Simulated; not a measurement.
# ScNi, r2SCAN: a self-consistent calculation at fixed positions

Program: an electronic-structure code (development build), plane waves with its own PAW datasets. The cell is a known structure type with other elements put in, then strained and with its atoms displaced. It was generated, and needn't be a real material.

## Input

Lengths are in Å, energies in eV and positions fractional. Keys for the starting density, mixing and convergence are left out.

```yaml
crystal:
  lattice:
    - [3.122903, -0.007756, 0.077502]
    - [-0.007756, 3.118393, 0.058461]
    - [0.077502, 0.058461, 3.0869]
  atoms:
    - { symbol: Sc, position: [0.515893, 0.505477, 0.488051] }
    - { symbol: Ni, position: [0.003286, 0.007599, 0.978496] }
kpoints:
  mp_grid: { grid: [6, 6, 6], shift: [0.0, 0.5, 0.0] }
magnetization:
  spin_polarized: false
scf:
  occupations: { method: fermi_dirac }
  lower_state_search: "off"
hamiltonian:
  pseudopotentials: { kind: paw }
  xc: r2scan
basis:
  ecutwfc: 500
```

## Result

- Free energy: -7986.8267 eV per cell, -3993.4134 eV per atom (its zero depends on the PAW datasets)
- Energy extrapolated to zero smearing: -7986.8097 eV per cell
- Valence electrons: 29
- k-points at the start of the run: 108
- Spin: not polarised

Electrons near each atom are the smooth valence density's integral over a sphere (radii in Å: Sc 1.40, Ni 1.38). The spheres may overlap, only waves up to 11 Å⁻¹ are summed, and the values aren't ionic charges.

| Atom | Electrons |
|---|---|
| Sc 1 | 9.73 |
| Ni 2 | 17.78 |

Long-wave Fourier components of the smooth valence density, as the integral over the cell of the density times exp(-iG·r), in electrons:

| h k l | d, Å | Re | Im |
|---|---|---|---|
| 1 0 0 | 3.120 | 7.44 | 0.37 |
| 0 1 0 | 3.117 | 7.40 | -0.44 |
| 0 0 1 | 3.082 | 7.29 | 1.39 |
| 1 0 1 | 2.250 | 16.1 | 1.19 |
| 0 1 1 | 2.234 | 16.0 | 1.18 |
| 1 -1 0 | 2.212 | 15.9 | 0.01 |
| 1 1 0 | 2.198 | 15.8 | -1.38 |
| 0 1 -1 | 2.151 | 15.3 | -2.50 |
| 1 0 -1 | 2.140 | 15.3 | -2.48 |
| 1 1 1 | 1.844 | 6.03 | 0.86 |
| 1 -1 1 | 1.804 | 5.85 | 1.50 |
| 1 -1 -1 | 1.790 | 5.93 | -0.53 |
| 1 1 -1 | 1.739 | 5.74 | -1.17 |
| 2 0 0 | 1.560 | 10.8 | -0.85 |

This state isn't known to be the ground state. Spin polarisation was switched off, and a magnetic state may lie much lower.
